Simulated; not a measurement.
# TlSe2Ni2, PBE with spin-orbit coupling: a self-consistent calculation at fixed positions

Program: an electronic-structure code (development build), plane waves with its own PAW datasets. The cell is a known structure type with other elements put in, at an estimated volume. It was generated, and needn't be a real material.

## Input

Lengths are in Å, energies in eV and positions fractional. Keys for the starting density, mixing and convergence are left out.

```yaml
crystal:
  lattice:
    - [0.0, 3.83258409, 0.0]
    - [3.83258409, 0.0, 0.0]
    - [1.91629205, 1.91629205, -6.72212589]
  atoms:
    - { symbol: Tl, position: [0.0, 0.0, 0.0] }
    - { symbol: Se, position: [0.3537, 0.3537, 0.2926] }
    - { symbol: Se, position: [0.6463, 0.6463, 0.7074] }
    - { symbol: Ni, position: [0.75, 0.25, 0.5], spin: 2, spin_axis: [0.26439, 0.26439, -0.92746] }
    - { symbol: Ni, position: [0.25, 0.75, 0.5], spin: -2, spin_axis: [0.26439, 0.26439, -0.92746] }
kpoints:
  mp_grid: { grid: [5, 5, 3], shift: [0.5, 0.5, 0.0] }
magnetization:
  noncollinear: true
  spin_orbit: true
scf:
  occupations: { method: fermi_dirac }
hamiltonian:
  pseudopotentials: { kind: paw_fr }
  xc: pbe
basis:
  ecutwfc: 420
```

## Result

- Free energy: -34099.7548 eV per cell, -6819.9510 eV per atom (its zero depends on the PAW datasets)
- Energy extrapolated to zero smearing: -34099.6597 eV per cell
- Valence electrons: 81
- k-points at the start of the run: 45
- Spin: spinor wavefunctions, with every site's spin moment under 0.01 μB

Electrons near each atom are the smooth valence density's integral over a sphere (radii in Å: Tl 1.40, Se 1.40, Ni 1.38). The spheres may overlap, only waves up to 11 Å⁻¹ are summed, and the values aren't ionic charges.

| Atom | Electrons |
|---|---|
| Tl 1 | 11.17 |
| Se 2 | 15.16 |
| Se 3 | 15.16 |
| Ni 4 | 17.81 |
| Ni 5 | 17.81 |

Long-wave Fourier components of the smooth valence density, as the integral over the cell of the density times exp(-iG·r), in electrons:

| h k l | d, Å | Re | Im |
|---|---|---|---|
| 0 0 1 | 6.722 | -30.3 | 0.00 |
| 0 1 1 | 3.686 | -6.46 | 0.00 |
| 1 0 1 | 3.686 | -6.46 | 0.00 |
| 0 1 0 | 3.686 | -6.46 | 0.00 |
| 1 0 0 | 3.686 | -6.46 | 0.00 |
| 0 0 2 | 3.361 | 16.3 | 0.00 |
| 0 1 2 | 2.913 | 26.4 | 0.00 |
| 1 0 2 | 2.913 | 26.4 | 0.00 |
| 0 1 -1 | 2.913 | 26.4 | 0.00 |
| 1 0 -1 | 2.913 | 26.4 | 0.00 |
| 1 1 1 | 2.710 | 0.59 | 0.00 |
| 1 -1 0 | 2.710 | 0.59 | 0.00 |
| 1 1 2 | 2.514 | 25.2 | 0.00 |
| 1 -1 1 | 2.514 | 25.2 | 0.00 |

This state isn't known to be the ground state.
